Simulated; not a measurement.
# Ba2Cd2Yb2F2, PBE: a self-consistent calculation at fixed positions

Program: an electronic-structure code (development build), plane waves with its own PAW datasets. The cell is a known structure type with other elements put in, then strained and with its atoms displaced. It was generated, and needn't be a real material.

## Input

Lengths are in Å, energies in eV and positions fractional. Keys for the starting density, mixing and convergence are left out.

```yaml
crystal:
  lattice:
    - [4.592539, 0.097083, 0.099532]
    - [0.097083, 4.560235, 0.018]
    - [0.211705, 0.038286, 9.743125]
  atoms:
    - { symbol: Ba, position: [0.250859, 0.245921, 0.357469] }
    - { symbol: Ba, position: [0.75652, 0.751284, 0.637327] }
    - { symbol: Cd, position: [0.245497, 0.751958, 0.999383] }
    - { symbol: Cd, position: [0.745961, 0.256099, 0.001353] }
    - { symbol: Yb, position: [0.253116, 0.256176, 0.820303] }
    - { symbol: Yb, position: [0.755673, 0.751353, 0.177579] }
    - { symbol: F, position: [0.245645, 0.745314, 0.499005] }
    - { symbol: F, position: [0.745776, 0.252207, 0.499275] }
kpoints:
  mp_grid: { grid: [4, 4, 2], shift: [0.5, 0.0, 0.0] }
magnetization:
  spin_polarized: false
scf:
  occupations: { method: fermi_dirac }
  lower_state_search: "off"
hamiltonian:
  pseudopotentials: { kind: paw }
  xc: pbe
basis:
  ecutwfc: 420
```

## Result

- Free energy: -57618.3457 eV per cell, -7202.2932 eV per atom (its zero depends on the PAW datasets)
- Energy extrapolated to zero smearing: -57618.2056 eV per cell
- Valence electrons: 122
- k-points at the start of the run: 16
- Spin: not polarised

Electrons near each atom are the smooth valence density's integral over a sphere (radii in Å: Ba 1.40, Cd 1.40, Yb 1.40, F 0.96). The spheres may overlap, only waves up to 11 Å⁻¹ are summed, and the values aren't ionic charges.

| Atom | Electrons |
|---|---|
| Ba 1 | 7.40 |
| Ba 2 | 7.40 |
| Cd 3 | 18.93 |
| Cd 4 | 18.92 |
| Yb 5 | 22.15 |
| Yb 6 | 22.17 |
| F 7 | 6.69 |
| F 8 | 6.69 |

Long-wave Fourier components of the smooth valence density, as its integral over the cell times exp(-iG·r), in electrons:

| h k l | d, Å | Re | Im |
|---|---|---|---|
| 0 0 1 | 9.736 | 33.4 | -0.22 |
| 0 0 2 | 4.868 | 19.2 | -0.43 |
| 1 0 0 | 4.586 | 0.61 | -0.01 |
| 0 1 0 | 4.557 | -1.10 | 0.03 |
| 1 0 1 | 4.220 | 26.4 | -0.66 |
| 0 1 1 | 4.138 | 25.4 | -0.77 |
| 0 1 -1 | 4.117 | -26.4 | 0.99 |
| 1 0 -1 | 4.082 | -26.2 | 0.84 |
| 1 0 2 | 3.412 | 36.1 | -0.30 |
| 0 1 2 | 3.338 | 34.6 | 0.06 |
| 0 1 -2 | 3.316 | -35.0 | 1.18 |
| 1 1 0 | 3.303 | -2.39 | 2.34 |
| 1 0 -2 | 3.268 | -35.2 | 1.54 |
| 0 0 3 | 3.245 | -10.2 | -0.72 |

This state isn't known to be the ground state.
